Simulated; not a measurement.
# LiCaLa, PBE0: a self-consistent calculation at fixed positions

Program: an electronic-structure code (development build), plane waves with its own PAW datasets. The cell is a known structure type with other elements put in, at an estimated volume. It was generated, and needn't be a real material.

## Input

Lengths are in Å, energies in eV and positions fractional. Keys for the starting density, mixing and convergence are left out.

```yaml
crystal:
  lattice:
    - [0.0, 5.548429, 0.0]
    - [5.548429, 0.0, 0.0]
    - [2.774215, 2.774215, -5.84009]
  atoms:
    - { symbol: Li, position: [0.0, 0.0, 0.0] }
    - { symbol: Ca, position: [0.25, 0.75, 0.5] }
    - { symbol: La, position: [0.5, 0.5, 0.0] }
kpoints:
  mp_grid: { grid: [2, 2, 2], shift: [0, 0, 0] }
magnetization:
  spin_polarized: false
scf:
  occupations: { method: fermi_dirac }
hamiltonian:
  pseudopotentials: { kind: paw }
  xc: pbe0
basis:
  ecutwfc: 420
```

## Result

The hybrid ran on the mesh above. Its free energy and density were then corrected to a 4×4×3 mesh, by adding the change that a PBE run showed between the two meshes.

- Free energy: -8273.6539 eV per cell, -2757.8846 eV per atom (its zero depends on the PAW datasets)
- Valence electrons: 24
- k-points at the start of the run: 4
- Spin: not polarised

Electrons near each atom are the smooth valence density's integral over a sphere (radii in Å: Li 1.40, Ca 1.40, La 1.40). The spheres may overlap, only waves up to 11 Å⁻¹ are summed, and the values aren't ionic charges.

| Atom | Electrons |
|---|---|
| Li 1 | 2.32 |
| Ca 2 | 8.21 |
| La 3 | 8.01 |

Long-wave Fourier components of the smooth valence density, as its integral over the cell times exp(-iG·r), in electrons:

| h k l | d, Å | Re | Im |
|---|---|---|---|
| 0 0 1 | 5.840 | 2.34 | 0.00 |
| 0 1 0 | 5.012 | -4.72 | 7.52 |
| 0 1 1 | 5.012 | -4.71 | -7.52 |
| 1 0 0 | 5.012 | -4.72 | -7.52 |
| 1 0 1 | 5.012 | -4.71 | 7.52 |
| 1 1 1 | 3.923 | 0.87 | 0.00 |
| 1 -1 0 | 3.923 | 0.87 | 0.00 |
| 1 1 0 | 3.257 | 12.0 | 0.00 |
| 1 1 2 | 3.257 | 12.0 | 0.00 |
| 1 -1 1 | 3.257 | 12.0 | 0.00 |
| 1 -1 -1 | 3.257 | 12.0 | 0.00 |
| 0 1 2 | 3.187 | -2.52 | 5.57 |
| 1 0 2 | 3.187 | -2.52 | -5.57 |
| 0 1 -1 | 3.187 | -2.52 | -5.57 |

This state isn't known to be the ground state.
